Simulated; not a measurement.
# Pb3Ti3O9, PBE: a self-consistent calculation at fixed positions

Program: an electronic-structure code (development build), plane waves with its own PAW datasets. The cell is a slab in vacuum. It was generated, and needn't be a real material.

## Input

Lengths are in Å, energies in eV and positions fractional. Keys for the starting density, mixing and convergence are left out.

```yaml
crystal:
  lattice:
    - [3.968677, 0.0, 0.0]
    - [0.000407, 4.048577, 0.0]
    - [0.0, 0.0, 25.79222356]
  atoms:
    - { symbol: Pb, position: [0.009553, 0.99127, 0.31022367] }
    - { symbol: Pb, position: [0.011398, 0.995003, 0.45822151] }
    - { symbol: Pb, position: [0.000559, 0.000443, 0.61525638] }
    - { symbol: Ti, position: [0.50528, 0.51684, 0.38354731] }
    - { symbol: Ti, position: [0.504242, 0.533982, 0.53682984] }
    - { symbol: Ti, position: [0.510284, 0.518125, 0.69220108] }
    - { symbol: O, position: [0.505394, 0.071473, 0.38472159] }
    - { symbol: O, position: [0.495929, 0.059096, 0.53704743] }
    - { symbol: O, position: [0.516347, 0.074051, 0.69487739] }
    - { symbol: O, position: [0.009437, 0.579759, 0.38490705] }
    - { symbol: O, position: [0.006362, 0.56768, 0.53702632] }
    - { symbol: O, position: [0.999284, 0.580835, 0.69247743] }
    - { symbol: O, position: [0.513262, 0.559857, 0.30512261] }
    - { symbol: O, position: [0.499059, 0.560291, 0.45925256] }
    - { symbol: O, position: [0.485621, 0.577339, 0.61286377] }
kpoints:
  mp_grid: { grid: [5, 5, 1], shift: [0.0, 0.5, 0.0] }
magnetization:
  spin_polarized: false
scf:
  occupations: { method: fermi_dirac }
hamiltonian:
  pseudopotentials: { kind: paw }
  xc: pbe
basis:
  ecutwfc: 420
```

## Result

- Free energy: -48335.2483 eV per cell, -3222.3499 eV per atom (its zero depends on the PAW datasets)
- Energy extrapolated to zero smearing: -48335.2482 eV per cell
- Valence electrons: 132
- k-points at the start of the run: 13
- Spin: not polarised

Electrons near each atom are the smooth valence density's integral over a sphere (radii in Å: Pb 1.40, Ti 1.40, O 0.95). The spheres may overlap, only waves up to 11 Å⁻¹ are summed, and the values aren't ionic charges.

| Atom | Electrons |
|---|---|
| Pb 1 | 11.74 |
| Pb 2 | 11.79 |
| Pb 3 | 11.77 |
| Ti 4 | 11.91 |
| Ti 5 | 11.70 |
| Ti 6 | 11.51 |
| O 7 | 5.70 |
| O 8 | 5.65 |
| O 9 | 5.64 |
| O 10 | 5.69 |
| O 11 | 5.67 |
| O 12 | 5.63 |
| O 13 | 5.53 |
| O 14 | 5.69 |
| O 15 | 5.65 |

Long-wave Fourier components of the smooth valence density, as its integral over the cell times exp(-iG·r), in electrons:

| h k l | d, Å | Re | Im |
|---|---|---|---|
| 0 0 1 | 25.792 | -90.6 | 1.43 |
| 0 0 2 | 12.896 | 11.0 | 0.83 |
| 0 0 3 | 8.597 | 29.3 | -4.11 |
| 0 0 4 | 6.448 | -11.5 | 2.26 |
| 0 0 5 | 5.158 | -15.8 | 5.63 |
| 0 0 6 | 4.299 | 10.7 | -12.6 |
| 0 1 0 | 4.049 | -11.1 | 11.3 |
| 0 1 1 | 4.000 | 8.16 | -14.0 |
| 0 1 -1 | 4.000 | 7.03 | -2.00 |
| 1 0 0 | 3.969 | -13.0 | -0.16 |
| 1 0 1 | 3.922 | 7.93 | -5.22 |
| 1 0 -1 | 3.922 | 9.68 | 6.65 |
| 0 1 2 | 3.863 | -0.59 | 3.43 |
| 0 1 -2 | 3.863 | -1.16 | -0.21 |

This state isn't known to be the ground state.
